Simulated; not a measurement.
# Co4O6Zn4, PBE +U: a self-consistent calculation at fixed positions

Program: an electronic-structure code (development build), plane waves with its own PAW datasets. The cell is a known structure type with other elements put in, at an estimated volume. It was generated, and needn't be a real material.

## Input

Lengths are in Å, energies in eV and positions fractional. Keys for the starting density, mixing and convergence are left out.

```yaml
crystal:
  lattice:
    - [0.0, 5.58018135, 0.0]
    - [5.58018135, 0.0, 0.0]
    - [2.79009118, 2.79009118, -5.06603158]
  atoms:
    - { symbol: Co, position: [0.5, 0.5, 0.0], spin: 3.0 }
    - { symbol: Co, position: [0.5, 0.0, 0.5], spin: 3.0 }
    - { symbol: Co, position: [0.0, 0.5, 0.0], spin: 3.0 }
    - { symbol: Co, position: [0.5, 0.5, 0.5], spin: 3.0 }
    - { symbol: O, position: [0.394, 0.144, 0.712] }
    - { symbol: O, position: [0.144, 0.394, 0.212] }
    - { symbol: O, position: [0.606, 0.856, 0.288] }
    - { symbol: O, position: [0.856, 0.606, 0.788] }
    - { symbol: Zn, position: [0.0, 0.0, 0.0] }
    - { symbol: Zn, position: [0.0, 0.5, 0.5] }
    - { symbol: Zn, position: [0.5, 0.0, 0.0] }
    - { symbol: Zn, position: [0.0, 0.0, 0.5] }
    - { symbol: O, position: [0.625, 0.375, 0.25] }
    - { symbol: O, position: [0.375, 0.625, 0.75] }
kpoints:
  mp_grid: { grid: [4, 4, 4], shift: [0.0, 0.0, 0.0] }
magnetization:
  spin_polarized: true
scf:
  occupations: { method: fermi_dirac }
hamiltonian:
  pseudopotentials: { kind: paw }
  xc: pbe
  hubbard:
    projectors: all-electron-ortho-atomic
    sites: [{ species: Co, l: d, u: 3.04, j: 0.68 }]
basis:
  ecutwfc: 420
```

## Result

- Free energy: -37172.6390 eV per cell, -2655.1885 eV per atom (its zero depends on the PAW datasets)
- Energy extrapolated to zero smearing: -37172.6014 eV per cell
- Valence electrons: 152
- k-points at the start of the run: 36 (the crystal's symmetry wasn't imposed)
- Spin: collinear
- Total spin moment of the cell: about 0.0 μB

Electrons near each atom are the smooth valence density's integral over a sphere (radii in Å: Co 1.39, O 0.95, Zn 1.40). The spheres may overlap, only waves up to 11 Å⁻¹ are summed, and the values aren't ionic charges. The spin moments are the program's own, from other spheres that don't overlap.

| Atom | Electrons | Spin moment, μB |
|---|---|---|
| Co 1 | 18.06 | 0.85 |
| Co 2 | 18.06 | 0.85 |
| Co 3 | 18.06 | -0.85 |
| Co 4 | 18.06 | -0.85 |
| O 5 | 5.84 | 0.00 |
| O 6 | 5.84 | 0.00 |
| O 7 | 5.84 | 0.00 |
| O 8 | 5.84 | 0.00 |
| Zn 9 | 11.30 | 0.00 |
| Zn 10 | 11.30 | 0.00 |
| Zn 11 | 11.30 | 0.00 |
| Zn 12 | 11.30 | 0.00 |
| O 13 | 5.78 | 0.00 |
| O 14 | 5.78 | 0.00 |

Long-wave Fourier components of the smooth valence density, as its integral over the cell times exp(-iG·r), in electrons:

| h k l | d, Å | Re | Im |
|---|---|---|---|
| 0 1 1 | 4.888 | -18.7 | 0.00 |
| 1 0 1 | 4.888 | 18.7 | 0.00 |
| 0 1 0 | 4.888 | -18.7 | 0.00 |
| 1 0 0 | 4.888 | -18.7 | 0.00 |
| 1 1 2 | 3.113 | 8.36 | 0.00 |
| 1 -1 1 | 3.113 | 8.38 | 0.00 |
| 1 -1 -1 | 3.113 | -8.38 | 0.00 |
| 1 1 0 | 3.113 | -8.36 | 0.00 |
| 0 1 2 | 2.889 | -6.34 | 0.00 |
| 1 0 2 | 2.889 | -6.34 | 0.00 |
| 0 1 -1 | 2.889 | -6.34 | 0.00 |
| 1 0 -1 | 2.889 | 6.34 | 0.00 |
| 0 2 1 | 2.790 | 25.3 | 0.00 |
| 2 0 1 | 2.790 | -25.3 | 0.00 |

This state isn't known to be the ground state.
